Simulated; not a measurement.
# CrS2Li, r2SCAN0: a self-consistent calculation at fixed positions

Program: an electronic-structure code (development build), plane waves with its own PAW datasets. The cell is strained, with displaced atoms. It was generated, and needn't be a real material.

## Input

Lengths are in Å, energies in eV and positions fractional. Keys for the starting density, mixing and convergence are left out.

```yaml
crystal:
  lattice:
    - [1.625262, 2.863343, 0.003775]
    - [-1.716753, 2.916165, -0.025028]
    - [0.050172, -0.021374, 5.946014]
  atoms:
    - { symbol: Cr, position: [0.98662, 0.922963, 0.012153], spin: 3.0 }
    - { symbol: S, position: [0.263416, 0.260062, 0.202249] }
    - { symbol: S, position: [0.697877, 0.577785, 0.741741] }
    - { symbol: Li, position: [0.968601, 0.999874, 0.502888] }
kpoints:
  mp_grid: { grid: [6, 6, 3], shift: [0, 0, 0] }
magnetization:
  spin_polarized: true
scf:
  occupations: { method: fermi_dirac }
hamiltonian:
  pseudopotentials: { kind: paw }
  xc: r2scan0
basis:
  ecutwfc: 500
```

## Result

- Free energy: -5401.8671 eV per cell, -1350.4668 eV per atom (its zero depends on the PAW datasets)
- Energy extrapolated to zero smearing: -5401.8671 eV per cell
- Valence electrons: 29
- k-points at the start of the run: 56
- Spin: collinear
- Total spin moment of the cell: about 3.0 μB

Electrons near each atom are the smooth valence density's integral over a sphere (radii in Å: Cr 1.40, S 1.32, Li 1.40). The spheres may overlap, only waves up to 11 Å⁻¹ are summed, and the values aren't ionic charges. The spin moments are the program's own, from other spheres that don't overlap.

| Atom | Electrons | Spin moment, μB |
|---|---|---|
| Cr 1 | 13.68 | 2.58 |
| S 2 | 5.76 | -0.04 |
| S 3 | 5.51 | -0.03 |
| Li 4 | 3.09 | 0.00 |

Long-wave Fourier components of the smooth valence density, as the integral over the cell of the density times exp(-iG·r), in electrons:

| h k l | d, Å | Re | Im |
|---|---|---|---|
| 0 0 1 | 5.945 | 11.0 | -0.60 |
| 0 0 2 | 2.973 | 6.17 | -3.31 |
| 0 1 0 | 2.932 | 7.55 | 2.87 |
| 1 1 0 | 2.889 | 6.55 | 3.12 |
| 1 0 0 | 2.853 | 9.80 | 0.97 |
| 0 1 -1 | 2.649 | 8.55 | 5.59 |
| 0 1 1 | 2.611 | 3.22 | 1.05 |
| 1 1 -1 | 2.605 | 2.21 | 3.31 |
| 1 1 1 | 2.591 | 7.35 | 5.43 |
| 1 0 1 | 2.583 | 2.92 | -1.42 |
| 1 0 -1 | 2.561 | 10.2 | 0.76 |
| 0 1 -2 | 2.107 | 8.61 | 4.49 |
| 1 1 -2 | 2.079 | 7.58 | 5.19 |
| 1 0 2 | 2.070 | 8.20 | -0.31 |

This state isn't known to be the ground state. A hybrid can settle in a wrong state on a partly filled d or f shell, so these values are doubtful.
